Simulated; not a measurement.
# HoBi4, r2SCAN: a self-consistent calculation at fixed positions

Program: an electronic-structure code (development build), plane waves with its own PAW datasets. The system is an isolated atom, molecule or cluster in a periodic box.

## Input

Lengths are in Å, energies in eV and positions fractional. Keys for the starting density, mixing and convergence are left out.

```yaml
crystal:
  lattice:
    - [14.06059, 0.0, 0.0]
    - [0.0, 12.740069, 0.0]
    - [0.0, 0.0, 13.286482]
  atoms:
    - { symbol: Ho, position: [0.545714406, 0.408621977, 0.599077618], spin: 4 }
    - { symbol: Bi, position: [0.431157809, 0.627183762, 0.642516015] }
    - { symbol: Bi, position: [0.567731103, 0.372816238, 0.357483985] }
    - { symbol: Bi, position: [0.337802648, 0.394118965, 0.495834375] }
    - { symbol: Bi, position: [0.662197352, 0.605077201, 0.499692646] }
kpoints:
  mp_grid: { grid: [1, 1, 1], shift: [0.0, 0.0, 0.0] }
magnetization:
  spin_polarized: true
scf:
  occupations: { method: gaussian, width: 0.0437 }
hamiltonian:
  pseudopotentials: { kind: paw }
  xc: r2scan
basis:
  ecutwfc: 500
```

## Result

- Free energy: -60970.7784 eV per cell, -12194.1557 eV per atom (its zero depends on the PAW datasets)
- Energy extrapolated to zero smearing: -60970.7784 eV per cell
- Valence electrons: 81
- k-points at the start of the run: 1
- Spin: collinear
- Total spin moment of the cell: about 5.0 μB

Electrons near each atom are the smooth valence density's integral over a sphere (radii in Å: Ho 1.40, Bi 1.40). The spheres may overlap, only waves up to 11 Å⁻¹ are summed, and the values aren't ionic charges. The spin moments are the program's own, from other spheres that don't overlap.

| Atom | Electrons | Spin moment, μB |
|---|---|---|
| Ho 1 | 18.80 | 3.54 |
| Bi 2 | 12.70 | -0.40 |
| Bi 3 | 12.70 | -0.37 |
| Bi 4 | 12.70 | 0.67 |
| Bi 5 | 12.69 | 0.79 |

Long-wave Fourier components of the smooth valence density, as its integral over the cell times exp(-iG·r), in electrons:

| h k l | d, Å | Re | Im |
|---|---|---|---|
| 1 0 0 | 14.061 | -61.1 | 5.50 |
| 0 0 1 | 13.287 | -63.5 | 11.2 |
| 0 1 0 | 12.740 | -59.8 | -10.8 |
| 1 0 1 | 9.657 | 51.6 | -15.1 |
| 1 0 -1 | 9.657 | 40.3 | 6.20 |
| 1 1 0 | 9.441 | 41.8 | 5.55 |
| 1 -1 0 | 9.441 | 48.4 | -14.7 |
| 0 1 1 | 9.196 | 37.7 | -0.54 |
| 0 1 -1 | 9.196 | 57.1 | 17.9 |
| 1 1 1 | 7.696 | -22.9 | 6.16 |
| 1 1 -1 | 7.696 | -32.6 | -15.0 |
| 1 -1 1 | 7.696 | -52.2 | 18.7 |
| 1 -1 -1 | 7.696 | -29.5 | 4.88 |
| 2 0 0 | 7.030 | 21.3 | -9.92 |

This state isn't known to be the ground state.
